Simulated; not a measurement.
# LaAl2Si2, a composed functional: a self-consistent calculation at fixed positions

Program: an electronic-structure code (development build), plane waves with its own PAW datasets. The cell is a known structure type with other elements put in, at an estimated volume. It was generated, and needn't be a real material.

## Input

Lengths are in Å, energies in eV and positions fractional. Keys for the starting density, mixing and convergence are left out.

```yaml
crystal:
  lattice:
    - [4.307694, 0.0, 0.0]
    - [-2.153847, 3.730573, 0.0]
    - [0.0, 0.0, 6.892105]
  atoms:
    - { symbol: La, position: [0.0, 0.0, 0.0] }
    - { symbol: Al, position: [0.3333, 0.6667, 0.6418] }
    - { symbol: Al, position: [0.6667, 0.3333, 0.3582] }
    - { symbol: Si, position: [0.3333, 0.6667, 0.2643] }
    - { symbol: Si, position: [0.6667, 0.3333, 0.7357] }
kpoints:
  mp_grid: { grid: [5, 5, 3], shift: [0.0, 0.0, 0.5] }
magnetization:
  spin_polarized: false
scf:
  occupations: { method: fermi_dirac }
  lower_state_search: "off"
hamiltonian:
  pseudopotentials: { kind: paw }
  xc:
    exchange: { pbe: { weight: 1.0, kappa: 0.888, mu: 0.1382 } }
    correlation: pbesol
basis:
  ecutwfc: 420
```

## Result

- Free energy: -8483.2032 eV per cell, -1696.6406 eV per atom (its zero depends on the PAW datasets)
- Energy extrapolated to zero smearing: -8483.1747 eV per cell
- Valence electrons: 25
- k-points at the start of the run: 24
- Spin: not polarised

Electrons near each atom are the smooth valence density's integral over a sphere (radii in Å: La 1.40, Al 1.40, Si 1.40). The spheres may overlap, only waves up to 11 Å⁻¹ are summed, and the values aren't ionic charges.

| Atom | Electrons |
|---|---|
| La 1 | 8.25 |
| Al 2 | 2.07 |
| Al 3 | 2.07 |
| Si 4 | 3.42 |
| Si 5 | 3.42 |

Long-wave Fourier components of the smooth valence density, as its integral over the cell times exp(-iG·r), in electrons:

| h k l | d, Å | Re | Im |
|---|---|---|---|
| 0 0 1 | 6.892 | 5.47 | 0.00 |
| 0 1 0 | 3.731 | 2.68 | 0.00 |
| 1 0 0 | 3.731 | 2.68 | 0.00 |
| 1 -1 0 | 3.731 | 2.68 | 0.00 |
| 0 0 2 | 3.446 | 1.54 | 0.00 |
| 0 1 1 | 3.281 | 6.62 | 0.00 |
| 0 1 -1 | 3.281 | 3.63 | 0.00 |
| 1 0 1 | 3.281 | 3.63 | 0.00 |
| 1 0 -1 | 3.281 | 6.62 | 0.00 |
| 1 -1 1 | 3.281 | 6.62 | 0.00 |
| 1 -1 -1 | 3.281 | 3.63 | 0.00 |
| 0 1 2 | 2.531 | 3.48 | 0.00 |
| 0 1 -2 | 2.531 | 3.39 | 0.00 |
| 1 0 2 | 2.531 | 3.39 | 0.00 |

This state isn't known to be the ground state.
